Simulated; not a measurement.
# Pt4Te4S4, r2SCAN: a self-consistent calculation at fixed positions

Program: an electronic-structure code (development build), plane waves with its own PAW datasets. The cell is a known structure type with other elements put in, then strained and with its atoms displaced. It was generated, and needn't be a real material.

## Input

Lengths are in Å, energies in eV and positions fractional. Keys for the starting density, mixing and convergence are left out.

```yaml
crystal:
  lattice:
    - [0.018597, 4.891431, 5.225812]
    - [4.622577, 0.276821, 4.967588]
    - [5.107506, 5.118136, -0.208108]
  atoms:
    - { symbol: Pt, position: [0.394647, 0.407365, 0.404923] }
    - { symbol: Pt, position: [0.788962, 0.403629, 0.400348] }
    - { symbol: Pt, position: [0.403571, 0.398228, 0.789999] }
    - { symbol: Pt, position: [0.409922, 0.77115, 0.422807] }
    - { symbol: Te, position: [0.12118, 0.12356, 0.131734] }
    - { symbol: Te, position: [0.612788, 0.124177, 0.123097] }
    - { symbol: Te, position: [0.137198, 0.118515, 0.612691] }
    - { symbol: Te, position: [0.124078, 0.621269, 0.124318] }
    - { symbol: S, position: [0.641929, 0.624035, 0.63612] }
    - { symbol: S, position: [0.108525, 0.629927, 0.62999] }
    - { symbol: S, position: [0.637754, 0.63162, 0.099411] }
    - { symbol: S, position: [0.631318, 0.104048, 0.639421] }
kpoints:
  mp_grid: { grid: [3, 4, 3], shift: [0.0, 0.0, 0.5] }
magnetization:
  spin_polarized: false
scf:
  occupations: { method: fermi_dirac }
  lower_state_search: "off"
hamiltonian:
  pseudopotentials: { kind: paw }
  xc: r2scan
basis:
  ecutwfc: 500
```

## Result

- Free energy: -81745.7645 eV per cell, -6812.1470 eV per atom (its zero depends on the PAW datasets)
- Energy extrapolated to zero smearing: -81745.6315 eV per cell
- Valence electrons: 160
- k-points at the start of the run: 19
- Spin: not polarised

Electrons near each atom are the smooth valence density's integral over a sphere (radii in Å: Pt 1.40, Te 1.40, S 1.32). The spheres may overlap, only waves up to 11 Å⁻¹ are summed, and the values aren't ionic charges.

| Atom | Electrons |
|---|---|
| Pt 1 | 17.44 |
| Pt 2 | 17.50 |
| Pt 3 | 17.54 |
| Pt 4 | 17.59 |
| Te 5 | 14.01 |
| Te 6 | 14.03 |
| Te 7 | 14.06 |
| Te 8 | 14.04 |
| S 9 | 5.54 |
| S 10 | 5.67 |
| S 11 | 5.42 |
| S 12 | 5.69 |

Long-wave Fourier components of the smooth valence density, as its integral over the cell times exp(-iG·r), in electrons:

| h k l | d, Å | Re | Im |
|---|---|---|---|
| 0 0 1 | 6.091 | -23.0 | -22.4 |
| 1 1 1 | 5.773 | -22.6 | 24.5 |
| 1 0 0 | 5.705 | -21.9 | -23.9 |
| 0 1 0 | 5.334 | -22.2 | -22.0 |
| 1 1 0 | 5.183 | 17.9 | 0.78 |
| 1 0 1 | 4.846 | 19.0 | -0.64 |
| 0 1 1 | 4.821 | 17.6 | -0.04 |
| 1 0 -1 | 3.707 | 6.30 | 4.14 |
| 1 1 2 | 3.611 | 6.31 | -1.28 |
| 2 1 1 | 3.571 | 5.98 | -3.47 |
| 0 1 -1 | 3.510 | 8.03 | -1.85 |
| 1 2 1 | 3.376 | 6.38 | 1.87 |
| 1 -1 0 | 3.253 | 7.02 | -0.15 |
| 1 1 -1 | 3.189 | -3.28 | 25.3 |

This state isn't known to be the ground state.
